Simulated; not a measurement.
# GdNaS2, PBE with spin-orbit coupling: a self-consistent calculation at fixed positions

Program: an electronic-structure code (development build), plane waves with its own PAW datasets. The cell is a known structure type with other elements put in, at an estimated volume. It was generated, and needn't be a real material.

## Input

Lengths are in Å, energies in eV and positions fractional. Keys for the starting density, mixing and convergence are left out.

```yaml
crystal:
  lattice:
    - [3.973198, 0.0, 0.0]
    - [-1.986599, 3.440893, 0.0]
    - [-1.986599, 1.146964, 6.64373]
  atoms:
    - { symbol: Gd, position: [0.5, 0.5, 0.5], spin: 7, spin_axis: [-0.28264, 0.16319, 0.94524] }
    - { symbol: Na, position: [0.0, 0.0, 0.0] }
    - { symbol: S, position: [0.2426, 0.7574, 0.7278] }
    - { symbol: S, position: [0.7574, 0.2426, 0.2722] }
kpoints:
  mp_grid: { grid: [5, 5, 3], shift: [0.0, 0.0, 0.5] }
magnetization:
  noncollinear: true
  spin_orbit: true
scf:
  occupations: { method: fermi_dirac, width: 0.0115 }
hamiltonian:
  pseudopotentials: { kind: paw_fr }
  xc: pbe
basis:
  ecutwfc: 420
```

## Result

- Free energy: -12640.3125 eV per cell, -3160.0781 eV per atom (its zero depends on the PAW datasets)
- Energy extrapolated to zero smearing: -12640.3125 eV per cell
- Valence electrons: 39
- k-points at the start of the run: 38
- Spin: spinor wavefunctions
- Total spin moment of the cell: about (-2.0, 1.1, 6.6) μB

Electrons near each atom are the smooth valence density's integral over a sphere (radii in Å: Gd 1.40, Na 1.40, S 1.32). The spheres may overlap, only waves up to 11 Å⁻¹ are summed, and the values aren't ionic charges. The spin moments are the program's own, under a smooth weight round each atom that overlaps its neighbours', so an atom can show some of a neighbour's spin and they needn't add up to the total.

| Atom | Electrons | Spin moment (x, y, z), μB |
|---|---|---|
| Gd 1 | 15.72 | -1.86, 1.08, 6.23 |
| Na 2 | 8.26 | 0.00, 0.00, 0.00 |
| S 3 | 5.42 | 0.00, 0.00, 0.01 |
| S 4 | 5.42 | 0.00, 0.00, 0.01 |

Long-wave Fourier components of the smooth valence density, as its integral over the cell times exp(-iG·r), in electrons:

| h k l | d, Å | Re | Im |
|---|---|---|---|
| 0 0 1 | 6.644 | -8.83 | 0.00 |
| 0 1 0 | 3.391 | -4.14 | 0.00 |
| 1 0 0 | 3.391 | -4.14 | 0.00 |
| 1 -1 -1 | 3.391 | -4.14 | 0.00 |
| 0 0 2 | 3.322 | 12.1 | 0.00 |
| 0 1 1 | 3.252 | 11.8 | 0.00 |
| 1 0 -1 | 3.252 | 11.8 | 0.00 |
| 1 -1 0 | 3.252 | 11.8 | 0.00 |
| 0 1 -1 | 2.831 | 21.1 | 0.00 |
| 1 0 1 | 2.831 | 21.1 | 0.00 |
| 1 -1 -2 | 2.831 | 21.1 | 0.00 |
| 0 1 2 | 2.605 | -1.90 | 0.00 |
| 1 0 -2 | 2.605 | -1.90 | 0.00 |
| 1 -1 1 | 2.605 | -1.90 | 0.00 |

This state isn't known to be the ground state.
